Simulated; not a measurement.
# Se8Lu4Cd2, a composed functional: a self-consistent calculation at fixed positions

Program: an electronic-structure code (development build), plane waves with its own PAW datasets. The cell is a known structure type with other elements put in, then strained and with its atoms displaced. It was generated, and needn't be a real material.

## Input

Lengths are in Å, energies in eV and positions fractional. Keys for the starting density, mixing and convergence are left out.

```yaml
crystal:
  lattice:
    - [-0.132384, 5.658453, 5.713017]
    - [5.807526, -0.148903, 5.729536]
    - [5.712927, 5.580373, -0.054304]
  atoms:
    - { symbol: Se, position: [0.415154, 0.364125, 0.360418] }
    - { symbol: Se, position: [0.351511, 0.868254, 0.9085] }
    - { symbol: Se, position: [0.412037, 0.367934, 0.840195] }
    - { symbol: Se, position: [0.886004, 0.353316, 0.87794] }
    - { symbol: Se, position: [0.856954, 0.31089, 0.422407] }
    - { symbol: Se, position: [0.895445, 0.833168, 0.868942] }
    - { symbol: Se, position: [0.366888, 0.876947, 0.367983] }
    - { symbol: Se, position: [0.913116, 0.822732, 0.392768] }
    - { symbol: Lu, position: [0.638081, 0.592176, 0.603713] }
    - { symbol: Lu, position: [0.135035, 0.60905, 0.666539] }
    - { symbol: Lu, position: [0.652388, 0.605815, 0.080934] }
    - { symbol: Lu, position: [0.640846, 0.127758, 0.584451] }
    - { symbol: Cd, position: [0.967619, 0.003333, 0.033984] }
    - { symbol: Cd, position: [0.244502, 0.256715, 0.236935] }
kpoints:
  mp_grid: { grid: [3, 3, 3], shift: [0.0, 0.0, 0.0] }
magnetization:
  spin_polarized: false
scf:
  occupations: { method: fermi_dirac }
  lower_state_search: "off"
hamiltonian:
  pseudopotentials: { kind: paw }
  xc: { exchange: r2scan, correlation: pbe }
basis:
  ecutwfc: 500
```

## Result

- Free energy: -119344.1141 eV per cell, -8524.5796 eV per atom (its zero depends on the PAW datasets)
- Energy extrapolated to zero smearing: -119344.1140 eV per cell
- Valence electrons: 268
- k-points at the start of the run: 14
- Spin: not polarised

Electrons near each atom are the smooth valence density's integral over a sphere (radii in Å: Se 1.40, Lu 1.40, Cd 1.40). The spheres may overlap, only waves up to 11 Å⁻¹ are summed, and the values aren't ionic charges.

| Atom | Electrons |
|---|---|
| Se 1 | 15.25 |
| Se 2 | 15.09 |
| Se 3 | 15.32 |
| Se 4 | 15.30 |
| Se 5 | 15.39 |
| Se 6 | 15.29 |
| Se 7 | 15.11 |
| Se 8 | 15.25 |
| Lu 9 | 22.74 |
| Lu 10 | 22.87 |
| Lu 11 | 22.78 |
| Lu 12 | 23.00 |
| Cd 13 | 18.89 |
| Cd 14 | 18.68 |

Long-wave Fourier components of the smooth valence density, as its integral over the cell times exp(-iG·r), in electrons:

| h k l | d, Å | Re | Im |
|---|---|---|---|
| 0 1 0 | 6.746 | -20.7 | 5.76 |
| 1 0 0 | 6.718 | -8.09 | 21.5 |
| 0 0 1 | 6.599 | -12.9 | 15.0 |
| 1 1 1 | 6.516 | -22.2 | -18.7 |
| 0 1 1 | 5.823 | -7.04 | -5.67 |
| 1 1 0 | 5.748 | 16.5 | 4.84 |
| 1 0 1 | 5.690 | 4.16 | -2.35 |
| 1 -1 0 | 4.152 | 26.4 | -17.3 |
| 1 0 -1 | 4.105 | 33.1 | -10.3 |
| 1 2 1 | 4.077 | 30.7 | -3.07 |
| 0 1 -1 | 4.069 | 28.4 | 27.6 |
| 2 1 1 | 4.019 | 32.7 | 1.80 |
| 1 1 2 | 3.992 | 30.9 | -26.1 |
| 1 -1 -1 | 3.541 | 42.0 | 39.3 |

This state isn't known to be the ground state.
